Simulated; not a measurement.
# GaAs, a composed functional: a self-consistent calculation at fixed positions

Program: an electronic-structure code (development build), plane waves with its own PAW datasets. The cell matches entry 9008845 of the Crystallography Open Database, at 0.981 times its volume per atom.

## Input

Lengths are in Å, energies in eV and positions fractional. Keys for the starting density, mixing and convergence are left out.

```yaml
crystal:
  lattice:
    - [0.0, 2.808543, 2.808543]
    - [2.808543, 0.0, 2.808543]
    - [2.808543, 2.808543, 0.0]
  atoms:
    - { symbol: Ga, position: [0.0, 0.0, 0.0] }
    - { symbol: As, position: [0.25, 0.25, 0.25] }
kpoints:
  mp_grid: { grid: [6, 6, 6], shift: [0.0, 0.0, 0.0] }
magnetization:
  spin_polarized: false
scf:
  occupations: { method: gaussian, width: 0.0165 }
  lower_state_search: "off"
hamiltonian:
  pseudopotentials: { kind: paw }
  xc: { exchange: { b88: 0.53, pbe: 0.47 }, correlation: pbe }
basis:
  ecutwfc: 420
```

## Result

- Free energy: -8650.5692 eV per cell, -4325.2846 eV per atom (its zero depends on the PAW datasets)
- Energy extrapolated to zero smearing: -8650.5692 eV per cell
- Valence electrons: 28
- k-points at the start of the run: 16
- Spin: not polarised

Electrons near each atom are the smooth valence density's integral over a sphere (radii in Å: Ga 1.40, As 1.40). The spheres may overlap, only waves up to 11 Å⁻¹ are summed, and the values aren't ionic charges.

| Atom | Electrons |
|---|---|
| Ga 1 | 12.18 |
| As 2 | 14.28 |

Long-wave Fourier components of the smooth valence density, as its integral over the cell times exp(-iG·r), in electrons:

| h k l | d, Å | Re | Im |
|---|---|---|---|
| 0 0 1 | 3.243 | 9.45 | -10.6 |
| 0 1 0 | 3.243 | 9.45 | -10.6 |
| 1 0 0 | 3.243 | 9.45 | -10.6 |
| 1 1 1 | 3.243 | 9.45 | 10.6 |
| 0 1 1 | 2.808 | -0.89 | 0.00 |
| 1 0 1 | 2.808 | -0.89 | 0.00 |
| 1 1 0 | 2.808 | -0.89 | 0.00 |
| 0 1 -1 | 1.986 | 14.0 | 0.00 |
| 1 0 -1 | 1.986 | 14.0 | 0.00 |
| 1 1 2 | 1.986 | 14.0 | 0.00 |
| 1 2 1 | 1.986 | 14.0 | 0.00 |
| 1 -1 0 | 1.986 | 14.0 | 0.00 |
| 2 1 1 | 1.986 | 14.0 | 0.00 |
| 0 1 2 | 1.694 | 5.98 | 5.88 |

This state isn't known to be the ground state.
